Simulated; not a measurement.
# La3Ga, r2SCAN: a self-consistent calculation at fixed positions

Program: an electronic-structure code (development build), plane waves with its own PAW datasets. The cell is strained, with displaced atoms. It was generated, and needn't be a real material.

## Input

Lengths are in Å, energies in eV and positions fractional. Keys for the starting density, mixing and convergence are left out.

```yaml
crystal:
  lattice:
    - [5.629255, -0.018657, 0.021501]
    - [-0.018657, 5.581031, 0.19113]
    - [0.021501, 0.19113, 5.433456]
  atoms:
    - { symbol: La, position: [0.950951, 0.394266, 0.424602] }
    - { symbol: La, position: [0.498809, 0.022934, 0.595413] }
    - { symbol: La, position: [0.49186, 0.520078, 0.925226] }
    - { symbol: Ga, position: [0.10865, 0.068112, 0.949728] }
kpoints:
  mp_grid: { grid: [3, 3, 4], shift: [0.5, 0.0, 0.5] }
magnetization:
  spin_polarized: false
scf:
  occupations: { method: gaussian, width: 0.021 }
  lower_state_search: "off"
hamiltonian:
  pseudopotentials: { kind: paw }
  xc: r2scan
basis:
  ecutwfc: 500
```

## Result

- Free energy: -22583.2955 eV per cell, -5645.8239 eV per atom (its zero depends on the PAW datasets)
- Energy extrapolated to zero smearing: -22583.2942 eV per cell
- Valence electrons: 46
- k-points at the start of the run: 18
- Spin: not polarised

Electrons near each atom are the smooth valence density's integral over a sphere (radii in Å: La 1.40, Ga 1.40). The spheres may overlap, only waves up to 11 Å⁻¹ are summed, and the values aren't ionic charges.

| Atom | Electrons |
|---|---|
| La 1 | 8.14 |
| La 2 | 8.27 |
| La 3 | 8.20 |
| Ga 4 | 11.81 |

Long-wave Fourier components of the smooth valence density, as its integral over the cell times exp(-iG·r), in electrons:

| h k l | d, Å | Re | Im |
|---|---|---|---|
| 1 0 0 | 5.629 | 0.68 | -5.45 |
| 0 1 0 | 5.571 | 4.42 | -9.85 |
| 0 0 1 | 5.424 | 4.57 | 8.02 |
| 0 1 1 | 4.028 | 3.08 | 6.15 |
| 1 -1 0 | 3.974 | 4.65 | -0.50 |
| 1 1 0 | 3.946 | 1.61 | -13.7 |
| 1 0 1 | 3.922 | 5.57 | -13.8 |
| 1 0 -1 | 3.890 | -0.43 | -2.25 |
| 0 1 -1 | 3.758 | 3.63 | -5.18 |
| 1 1 1 | 3.277 | 14.7 | -3.60 |
| 1 -1 -1 | 3.274 | 18.5 | -6.59 |
| 1 -1 1 | 3.141 | 20.6 | 1.81 |
| 1 1 -1 | 3.111 | 12.0 | -7.41 |
| 2 0 0 | 2.814 | 11.6 | -6.13 |

This state isn't known to be the ground state.
